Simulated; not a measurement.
# ScBr, r2SCAN: a self-consistent calculation at fixed positions

Program: an electronic-structure code (development build), plane waves with its own PAW datasets. The cell is a known structure type with other elements put in, at an estimated volume, with no exact symmetry. It was generated, and needn't be a real material.

## Input

Lengths are in Å, energies in eV and positions fractional. Keys for the starting density, mixing and convergence are left out.

```yaml
crystal:
  lattice:
    - [-0.00343008, 3.2533204, 3.25734916]
    - [3.22557794, 0.01085369, 3.24306539]
    - [3.22759533, 3.24105504, 0.00883529]
  atoms:
    - { symbol: Sc, position: [0.993675, 0.006207, 0.94323] }
    - { symbol: Br, position: [0.505733, 0.492683, 0.468261] }
kpoints:
  mp_grid: { grid: [5, 5, 5], shift: [0.0, 0.5, 0.5] }
magnetization:
  spin_polarized: true
scf:
  occupations: { method: fermi_dirac }
hamiltonian:
  pseudopotentials: { kind: paw }
  xc: r2scan
basis:
  ecutwfc: 500
```

## Result

- Free energy: -4934.0778 eV per cell, -2467.0389 eV per atom (its zero depends on the PAW datasets)
- Energy extrapolated to zero smearing: -4934.0396 eV per cell
- Valence electrons: 18
- k-points at the start of the run: 63
- Spin: collinear
- Total spin moment of the cell: about 1.9 μB

Electrons near each atom are the smooth valence density's integral over a sphere (radii in Å: Sc 1.40, Br 1.40). The spheres may overlap, only waves up to 11 Å⁻¹ are summed, and the values aren't ionic charges. The spin moments are the program's own, from other spheres that don't overlap.

| Atom | Electrons | Spin moment, μB |
|---|---|---|
| Sc 1 | 9.36 | 1.22 |
| Br 2 | 6.06 | 0.06 |

Long-wave Fourier components of the smooth valence density, as its integral over the cell times exp(-iG·r), in electrons:

| h k l | d, Å | Re | Im |
|---|---|---|---|
| 1 0 0 | 3.751 | 3.45 | 0.45 |
| 1 1 1 | 3.746 | 3.05 | 1.78 |
| 0 0 1 | 3.732 | 3.05 | 1.82 |
| 0 1 0 | 3.729 | 3.47 | -0.48 |
| 1 1 0 | 3.246 | 10.0 | 0.04 |
| 1 0 1 | 3.242 | 9.43 | 3.14 |
| 0 1 1 | 3.228 | 9.52 | 2.89 |
| 2 1 1 | 2.302 | 5.99 | 2.17 |
| 1 0 -1 | 2.291 | 6.07 | -1.87 |
| 1 -1 0 | 2.288 | 6.46 | 0.29 |
| 1 1 2 | 2.287 | 5.00 | 3.78 |
| 1 2 1 | 2.287 | 6.16 | 1.94 |
| 0 1 -1 | 2.285 | 6.05 | -2.17 |
| 2 1 0 | 1.961 | 3.36 | 0.19 |

This state isn't known to be the ground state.
